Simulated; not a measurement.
# Th2In6, a composed functional: a self-consistent calculation at fixed positions

Program: an electronic-structure code (development build), plane waves with its own PAW datasets. The cell is strained, with displaced atoms. It was generated, and needn't be a real material.

## Input

Lengths are in Å, energies in eV and positions fractional. Keys for the starting density, mixing and convergence are left out.

```yaml
crystal:
  lattice:
    - [5.002026, 0.006623, -4.950123]
    - [-0.000267, 5.01586, -0.006889]
    - [5.048467, -0.007156, 4.996564]
  atoms:
    - { symbol: Th, position: [0.024217, 0.975575, 0.005607] }
    - { symbol: Th, position: [0.49252, 0.989824, 0.486136] }
    - { symbol: In, position: [0.238008, 0.516711, 0.760944] }
    - { symbol: In, position: [0.781348, 0.473081, 0.273143] }
    - { symbol: In, position: [0.010518, 0.968111, 0.51443] }
    - { symbol: In, position: [0.479217, 0.002885, 0.968207] }
    - { symbol: In, position: [0.227373, 0.542069, 0.256723] }
    - { symbol: In, position: [0.781867, 0.528757, 0.774114] }
kpoints:
  mp_grid: { grid: [3, 4, 3], shift: [0.5, 0.0, 0.5] }
magnetization:
  spin_polarized: false
scf:
  occupations: { method: fermi_dirac, width: 0.0443 }
  lower_state_search: "off"
hamiltonian:
  pseudopotentials: { kind: paw }
  xc:
    exchange: { pbe: { weight: 1.0, kappa: 0.705, mu: 0.238 } }
    correlation: lda
basis:
  ecutwfc: 420
```

## Result

- Free energy: -60738.7414 eV per cell, -7592.3427 eV per atom (its zero depends on the PAW datasets)
- Energy extrapolated to zero smearing: -60738.7163 eV per cell
- Valence electrons: 102
- k-points at the start of the run: 19
- Spin: not polarised

Electrons near each atom are the smooth valence density's integral over a sphere (radii in Å: Th 1.40, In 1.40). The spheres may overlap, only waves up to 11 Å⁻¹ are summed, and the values aren't ionic charges.

| Atom | Electrons |
|---|---|
| Th 1 | 8.52 |
| Th 2 | 8.44 |
| In 3 | 11.47 |
| In 4 | 11.43 |
| In 5 | 11.46 |
| In 6 | 11.44 |
| In 7 | 11.49 |
| In 8 | 11.43 |

Long-wave Fourier components of the smooth valence density, as its integral over the cell times exp(-iG·r), in electrons:

| h k l | d, Å | Re | Im |
|---|---|---|---|
| 0 0 1 | 7.103 | 0.25 | 2.14 |
| 1 0 0 | 7.037 | 7.06 | -4.50 |
| 1 0 1 | 5.025 | -5.01 | -3.04 |
| 0 1 0 | 5.016 | -5.19 | 7.50 |
| 1 0 -1 | 4.973 | -5.73 | -0.31 |
| 0 1 -1 | 4.101 | 1.55 | -2.76 |
| 0 1 1 | 4.093 | -2.14 | 0.76 |
| 1 1 0 | 4.088 | -2.25 | 0.14 |
| 1 -1 0 | 4.081 | -9.48 | -6.00 |
| 0 0 2 | 3.551 | -7.35 | 9.32 |
| 1 -1 1 | 3.550 | -6.09 | 3.56 |
| 1 1 1 | 3.550 | -8.13 | -5.66 |
| 1 1 -1 | 3.536 | -6.88 | 3.20 |
| 1 -1 -1 | 3.527 | -6.96 | -4.62 |

This state isn't known to be the ground state.
